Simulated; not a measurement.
# N6Pd8NiCa2, PBE +U: a self-consistent calculation at fixed positions

Program: an electronic-structure code (development build), plane waves with its own PAW datasets. The cell is a stack of two films. It was generated, and needn't be a real material.

## Input

Lengths are in Å, energies in eV and positions fractional. Keys for the starting density, mixing and convergence are left out.

```yaml
crystal:
  lattice:
    - [4.113119, 0.003901, -0.01214]
    - [-0.002951, -3.098137, -0.004608]
    - [-0.045199, 0.02268, 15.268393]
  atoms:
    - { symbol: "N", position: [0.331806, 0.484425, 0.036043] }
    - { symbol: "N", position: [0.330645, 0.490494, 0.32222] }
    - { symbol: "N", position: [0.812861, 0.976358, 0.181985] }
    - { symbol: "N", position: [0.831163, 0.001661, 0.47399] }
    - { symbol: Pd, position: [0.674017, 0.508288, 0.102969], spin: 1.0 }
    - { symbol: Pd, position: [0.675181, 0.472544, 0.398485], spin: 1.0 }
    - { symbol: Pd, position: [0.467553, 0.969242, 0.246474], spin: -1.0 }
    - { symbol: Pd, position: [0.479749, 0.996828, 0.541193], spin: 1.0 }
    - { symbol: Pd, position: [0.970306, 0.476949, 0.25592], spin: 1.0 }
    - { symbol: Pd, position: [0.982325, 0.478976, 0.542561], spin: -1.0 }
    - { symbol: Pd, position: [0.204212, 0.994293, 0.107181], spin: -1.0 }
    - { symbol: Pd, position: [0.171138, 0.983686, 0.399418], spin: -1.0 }
    - { symbol: Ni, position: [0.603974, 0.557408, 0.651059], spin: -2.0 }
    - { symbol: Ca, position: [0.109274, 0.064004, 0.76091] }
    - { symbol: Ca, position: [0.608555, 0.558752, 0.903601] }
    - { symbol: "N", position: [0.124607, 0.06581, 0.911071] }
    - { symbol: "N", position: [0.614946, 0.561956, 0.751943] }
kpoints:
  mp_grid: { grid: [5, 6, 2], shift: [0.0, 0.5, 0.5] }
magnetization:
  spin_polarized: true
scf:
  occupations: { method: fermi_dirac }
hamiltonian:
  pseudopotentials: { kind: paw }
  xc: pbe
  hubbard:
    sites: [{ species: Ni, l: d, u_eff: 6.48 }]
    projectors: all-electron-ortho-atomic
basis:
  ecutwfc: 420
```

## Result

- Free energy: -67535.0071 eV per cell, -3972.6475 eV per atom (its zero depends on the PAW datasets)
- Energy extrapolated to zero smearing: -67534.8215 eV per cell
- Valence electrons: 212
- k-points at the start of the run: 30
- Spin: collinear

Electrons near each atom are the smooth valence density's integral over a sphere (radii in Å: N 1.02, Pd 1.40, Ni 1.38, Ca 1.40). The spheres may overlap, only waves up to 11 Å⁻¹ are summed, and the values aren't ionic charges. The spin moments are the program's own, from other spheres that don't overlap.

| Atom | Electrons | Spin moment, μB |
|---|---|---|
| N 1 | 5.10 | 0.01 |
| N 2 | 5.47 | 0.00 |
| N 3 | 5.46 | 0.01 |
| N 4 | 5.56 | -0.01 |
| Pd 5 | 18.47 | 0.01 |
| Pd 6 | 18.48 | -0.01 |
| Pd 7 | 18.73 | 0.01 |
| Pd 8 | 18.33 | -0.07 |
| Pd 9 | 18.54 | 0.00 |
| Pd 10 | 18.14 | -0.04 |
| Pd 11 | 18.27 | 0.01 |
| Pd 12 | 18.47 | -0.01 |
| Ni 13 | 19.13 | -0.85 |
| Ca 14 | 8.67 | -0.02 |
| Ca 15 | 8.69 | -0.01 |
| N 16 | 4.54 | -0.20 |
| N 17 | 5.16 | -0.23 |

Eigenvalues of the Hubbard occupation matrices (spin up; spin down):

- Ni 13 3d: 0.29 0.77 0.86 0.98 0.98; 0.90 0.96 0.98 0.99 0.99

Long-wave Fourier components of the smooth valence density, as its integral over the cell times exp(-iG·r), in electrons:

| h k l | d, Å | Re | Im |
|---|---|---|---|
| 0 0 1 | 15.268 | -32.5 | -42.2 |
| 0 0 2 | 7.634 | 2.60 | -19.3 |
| 0 0 3 | 5.089 | -11.9 | -2.58 |
| 1 0 0 | 4.113 | -14.9 | 7.89 |
| 1 0 -1 | 3.977 | 7.77 | -1.55 |
| 1 0 1 | 3.966 | -7.64 | -16.2 |
| 0 0 4 | 3.817 | -10.8 | -7.83 |
| 1 0 -2 | 3.630 | -8.03 | -13.2 |
| 1 0 2 | 3.612 | 9.25 | 11.1 |
| 1 0 -3 | 3.208 | -7.74 | 3.80 |
| 1 0 3 | 3.190 | -19.0 | -5.30 |
| 0 1 0 | 3.098 | -13.0 | 3.98 |
| 0 0 5 | 3.054 | -14.3 | -0.48 |
| 0 1 -1 | 3.038 | 4.80 | 10.2 |

This state isn't known to be the ground state.
